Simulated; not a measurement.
# Si2I6Br2, Hartree-Fock: a self-consistent calculation at fixed positions

Program: an electronic-structure code (development build), plane waves with its own PAW datasets. The cell is a known structure type with other elements put in, at an estimated volume. It was generated, and needn't be a real material.

## Input

Lengths are in Å, energies in eV and positions fractional. Keys for the starting density, mixing and convergence are left out.

```yaml
crystal:
  lattice:
    - [3.98596, 6.903885, 0.0]
    - [-3.98596, 6.903885, 0.0]
    - [0.0, 0.0, 6.647192]
  atoms:
    - { symbol: Si, position: [0.3333, 0.3334, 0.25] }
    - { symbol: Si, position: [0.6666, 0.6667, 0.75] }
    - { symbol: I, position: [0.169, 0.662, 0.75] }
    - { symbol: I, position: [0.338, 0.831, 0.25] }
    - { symbol: I, position: [0.169, 0.169, 0.75] }
    - { symbol: I, position: [0.831, 0.338, 0.25] }
    - { symbol: I, position: [0.662, 0.169, 0.75] }
    - { symbol: I, position: [0.831, 0.831, 0.25] }
    - { symbol: Br, position: [0.0, 0.0, 0.0] }
    - { symbol: Br, position: [0.0, 0.0, 0.5] }
kpoints:
  mp_grid: { grid: [2, 2, 2], shift: [0, 0, 0] }
magnetization:
  spin_polarized: false
scf:
  occupations: { method: fermi_dirac }
hamiltonian:
  pseudopotentials: { kind: paw }
  xc: hf
basis:
  ecutwfc: 420
```

## Result

The hybrid ran on the mesh above. Its free energy and density were then corrected to a 3×3×3 mesh, by adding the change that a PBE run showed between the two meshes.

- Free energy: -51416.2762 eV per cell, -5141.6276 eV per atom (its zero depends on the PAW datasets)
- Valence electrons: 124
- k-points at the start of the run: 6
- Spin: not polarised

Electrons near each atom are the smooth valence density's integral over a sphere (radii in Å: Si 1.40, I 1.40, Br 1.40). The spheres may overlap, only waves up to 11 Å⁻¹ are summed, and the values aren't ionic charges.

| Atom | Electrons |
|---|---|
| Si 1 | 2.00 |
| Si 2 | 2.00 |
| I 3 | 15.06 |
| I 4 | 15.06 |
| I 5 | 14.98 |
| I 6 | 15.06 |
| I 7 | 15.06 |
| I 8 | 14.98 |
| Br 9 | 6.22 |
| Br 10 | 6.22 |

Long-wave Fourier components of the smooth valence density, as its integral over the cell times exp(-iG·r), in electrons:

| h k l | d, Å | Re | Im |
|---|---|---|---|
| 0 1 0 | 6.904 | 22.6 | 0.00 |
| 1 0 0 | 6.904 | 22.6 | 0.00 |
| 1 1 0 | 6.904 | 22.8 | 0.00 |
| 0 1 1 | 4.788 | 21.2 | 0.00 |
| 0 1 -1 | 4.788 | -21.2 | 0.00 |
| 1 0 1 | 4.788 | 21.2 | 0.00 |
| 1 0 -1 | 4.788 | -21.2 | 0.00 |
| 1 1 1 | 4.788 | -21.5 | 0.00 |
| 1 1 -1 | 4.788 | 21.5 | 0.00 |
| 1 -1 0 | 3.986 | -13.9 | 0.00 |
| 1 2 0 | 3.986 | -13.6 | 0.00 |
| 2 1 0 | 3.986 | -13.6 | 0.00 |
| 0 2 0 | 3.452 | -27.8 | 0.00 |
| 2 0 0 | 3.452 | -27.8 | 0.00 |

This state isn't known to be the ground state.
